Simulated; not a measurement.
# Sb2Cl6, r2SCAN: a self-consistent calculation at fixed positions

Program: an electronic-structure code (development build), plane waves with its own PAW datasets. The cell is a known structure type with other elements put in, then strained and with its atoms displaced. It was generated, and needn't be a real material. It carries a charge of -2 e.

## Input

Lengths are in Å, energies in eV and positions fractional. Keys for the starting density, mixing and convergence are left out.

```yaml
crystal:
  lattice:
    - [3.33061, 5.817464, -0.095642]
    - [-3.354436, 5.831221, -0.030413]
    - [-0.05281, -3.950679, 6.320952]
  atoms:
    - { symbol: Sb, position: [0.191837, 0.165719, 0.546604] }
    - { symbol: Sb, position: [0.831537, 0.808777, 0.455035] }
    - { symbol: Cl, position: [0.417451, 0.096338, 0.238286] }
    - { symbol: Cl, position: [0.731226, 0.415124, 0.224858] }
    - { symbol: Cl, position: [0.078197, 0.739549, 0.237211] }
    - { symbol: Cl, position: [0.573844, 0.929651, 0.770892] }
    - { symbol: Cl, position: [0.25386, 0.600324, 0.772939] }
    - { symbol: Cl, position: [0.92985, 0.258274, 0.771333] }
kpoints:
  mp_grid: { grid: [4, 3, 3], shift: [0.0, 0.5, 0.5] }
magnetization:
  spin_polarized: false
scf:
  occupations: { method: cold, width: 0.0126 }
  lower_state_search: "off"
hamiltonian:
  pseudopotentials: { kind: paw }
  xc: r2scan
total_charge: -2
basis:
  ecutwfc: 500
```

## Result

- Free energy: -19496.1002 eV per cell, -2437.0125 eV per atom (its zero depends on the PAW datasets)
- Energy extrapolated to zero smearing: -19496.1002 eV per cell
- Valence electrons: 74
- k-points at the start of the run: 19
- Spin: not polarised

Electrons near each atom are the smooth valence density's integral over a sphere (radii in Å: Sb 1.40, Cl 1.28). The spheres may overlap, only waves up to 11 Å⁻¹ are summed, and the values aren't ionic charges.

| Atom | Electrons |
|---|---|
| Sb 1 | 12.94 |
| Sb 2 | 12.90 |
| Cl 3 | 6.22 |
| Cl 4 | 6.22 |
| Cl 5 | 6.24 |
| Cl 6 | 6.25 |
| Cl 7 | 6.22 |
| Cl 8 | 6.22 |

Long-wave Fourier components of the smooth valence density, as the integral over the cell of the density times exp(-iG·r), in electrons:

| h k l | d, Å | Re | Im |
|---|---|---|---|
| 0 0 1 | 6.277 | -20.2 | 0.06 |
| 1 1 -1 | 5.598 | 8.02 | -0.08 |
| 0 1 0 | 5.560 | 10.3 | 0.47 |
| 1 0 0 | 5.489 | 9.69 | -1.40 |
| 1 0 -1 | 4.992 | -16.5 | 0.82 |
| 0 1 -1 | 4.930 | -15.7 | -2.24 |
| 1 1 0 | 4.905 | -14.7 | 0.39 |
| 1 1 -2 | 3.700 | -1.85 | -0.19 |
| 0 1 1 | 3.668 | -4.10 | 0.20 |
| 1 0 1 | 3.603 | -2.45 | 0.90 |
| 1 2 -1 | 3.364 | 6.79 | 2.44 |
| 2 1 -1 | 3.351 | 7.33 | -1.24 |
| 1 -1 0 | 3.342 | 6.63 | -3.61 |
| 1 0 -2 | 3.197 | 15.1 | -0.60 |

This state isn't known to be the ground state.
